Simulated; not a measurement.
# Ge2La5N6, r2SCAN: a self-consistent calculation at fixed positions

Program: an electronic-structure code (development build), plane waves with its own PAW datasets. The cell is a known structure type with other elements put in, at an estimated volume. It was generated, and needn't be a real material.

## Input

Lengths are in Å, energies in eV and positions fractional. Keys for the starting density, mixing and convergence are left out.

```yaml
crystal:
  lattice:
    - [0.0, 3.802164, 0.0]
    - [6.497045, -1.901082, 0.0]
    - [2.591503, 0.0, -9.016844]
  atoms:
    - { symbol: Ge, position: [0.9446, 0.8892, 0.5852] }
    - { symbol: Ge, position: [0.0554, 0.1108, 0.4148] }
    - { symbol: La, position: [0.37571, 0.75142, 0.3762] }
    - { symbol: La, position: [0.62429, 0.24858, 0.6238] }
    - { symbol: La, position: [0.31041, 0.62082, 0.81454] }
    - { symbol: La, position: [0.68959, 0.37918, 0.18546] }
    - { symbol: "N", position: [0.0262, 0.0524, 0.26] }
    - { symbol: "N", position: [0.9738, 0.9476, 0.74] }
    - { symbol: "N", position: [0.3442, 0.6884, 0.0783] }
    - { symbol: "N", position: [0.6558, 0.3116, 0.9217] }
    - { symbol: La, position: [0.0, 0.0, 0.0] }
    - { symbol: "N", position: [0.1725, 0.345, 0.4135] }
    - { symbol: "N", position: [0.8275, 0.655, 0.5865] }
kpoints:
  mp_grid: { grid: [5, 3, 2], shift: [0.0, 0.5, 0.5] }
magnetization:
  spin_polarized: false
scf:
  occupations: { method: fermi_dirac }
  lower_state_search: "off"
hamiltonian:
  pseudopotentials: { kind: paw }
  xc: r2scan
basis:
  ecutwfc: 500
```

## Result

- Free energy: -42243.4689 eV per cell, -3249.4976 eV per atom (its zero depends on the PAW datasets)
- Energy extrapolated to zero smearing: -42243.4022 eV per cell
- Valence electrons: 113
- k-points at the start of the run: 15
- Spin: not polarised

Electrons near each atom are the smooth valence density's integral over a sphere (radii in Å: Ge 1.40, La 1.40, N 1.02). The spheres may overlap, only waves up to 11 Å⁻¹ are summed, and the values aren't ionic charges.

| Atom | Electrons |
|---|---|
| Ge 1 | 16.41 |
| Ge 2 | 16.41 |
| La 3 | 8.26 |
| La 4 | 8.26 |
| La 5 | 8.19 |
| La 6 | 8.19 |
| N 7 | 5.18 |
| N 8 | 5.18 |
| N 9 | 4.67 |
| N 10 | 4.67 |
| La 11 | 8.16 |
| N 12 | 5.32 |
| N 13 | 5.32 |

Long-wave Fourier components of the smooth valence density, as its integral over the cell times exp(-iG·r), in electrons:

| h k l | d, Å | Re | Im |
|---|---|---|---|
| 0 0 1 | 9.017 | -19.6 | 0.00 |
| 0 1 0 | 6.244 | 15.7 | 0.00 |
| 0 1 1 | 5.962 | -22.2 | 0.00 |
| 0 1 -1 | 4.576 | -2.53 | 0.00 |
| 0 0 2 | 4.508 | 9.31 | 0.00 |
| 0 1 2 | 4.255 | 16.0 | 0.00 |
| 1 0 0 | 3.637 | 21.0 | 0.00 |
| 1 -1 0 | 3.637 | 21.0 | 0.00 |
| 1 0 1 | 3.471 | -23.7 | 0.00 |
| 1 -1 -1 | 3.471 | -23.7 | 0.00 |
| 1 0 -1 | 3.283 | -7.66 | 0.00 |
| 1 -1 1 | 3.283 | -7.66 | 0.00 |
| 0 1 -2 | 3.253 | -3.13 | 0.00 |
| 0 2 1 | 3.240 | 0.12 | 0.00 |

This state isn't known to be the ground state.
